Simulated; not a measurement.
# Ba2I2F2, PBEsol with spin-orbit coupling: a self-consistent calculation at fixed positions

Program: an electronic-structure code (development build), plane waves with its own PAW datasets. The cell is strained, with displaced atoms. It was generated, and needn't be a real material.

## Input

Lengths are in Å, energies in eV and positions fractional. Keys for the starting density, mixing and convergence are left out.

```yaml
crystal:
  lattice:
    - [4.595489, 0.040469, -0.013039]
    - [0.040469, 4.406965, -0.008455]
    - [-0.022307, -0.014464, 7.819287]
  atoms:
    - { symbol: Ba, position: [0.227116, 0.242824, 0.164013] }
    - { symbol: Ba, position: [0.773283, 0.733484, 0.858892] }
    - { symbol: I, position: [0.271797, 0.236911, 0.630188] }
    - { symbol: I, position: [0.819112, 0.697798, 0.351268] }
    - { symbol: F, position: [0.778576, 0.224615, 0.998583] }
    - { symbol: F, position: [0.242003, 0.767661, 0.006246] }
kpoints:
  mp_grid: { grid: [4, 4, 3], shift: [0.5, 0.0, 0.0] }
magnetization:
  noncollinear: true
  spin_orbit: true
scf:
  occupations: { method: fermi_dirac }
hamiltonian:
  pseudopotentials: { kind: paw_fr }
  xc: pbesol
basis:
  ecutwfc: 420
```

## Result

- Free energy: -28217.0513 eV per cell, -4702.8419 eV per atom (its zero depends on the PAW datasets)
- Energy extrapolated to zero smearing: -28217.0513 eV per cell
- Valence electrons: 68
- k-points at the start of the run: 24
- Spin: spinor wavefunctions, with every site's spin moment under 0.01 μB

Electrons near each atom are the smooth valence density's integral over a sphere (radii in Å: Ba 1.40, I 1.40, F 0.96). The spheres may overlap, only waves up to 11 Å⁻¹ are summed, and the values aren't ionic charges.

| Atom | Electrons |
|---|---|
| Ba 1 | 7.44 |
| Ba 2 | 7.41 |
| I 3 | 15.14 |
| I 4 | 15.18 |
| F 5 | 6.73 |
| F 6 | 6.73 |

Long-wave Fourier components of the smooth valence density, as the integral over the cell of the density times exp(-iG·r), in electrons:

| h k l | d, Å | Re | Im |
|---|---|---|---|
| 0 0 1 | 7.819 | 3.02 | -2.05 |
| 1 0 0 | 4.595 | 7.01 | -1.23 |
| 0 1 0 | 4.406 | -1.78 | -0.64 |
| 1 0 -1 | 3.971 | -9.10 | 7.77 |
| 1 0 1 | 3.952 | 9.79 | -3.29 |
| 0 0 2 | 3.910 | 4.29 | -0.42 |
| 0 1 -1 | 3.845 | -7.29 | -1.23 |
| 0 1 1 | 3.833 | 13.4 | 5.36 |
| 1 1 0 | 3.209 | -17.6 | 0.70 |
| 1 -1 0 | 3.152 | 14.4 | -9.19 |
| 1 0 -2 | 2.986 | 25.3 | -6.68 |
| 1 1 -1 | 2.976 | 20.1 | -2.51 |
| 1 0 2 | 2.969 | -25.7 | 4.28 |
| 1 1 1 | 2.962 | 19.6 | -0.88 |

This state isn't known to be the ground state.
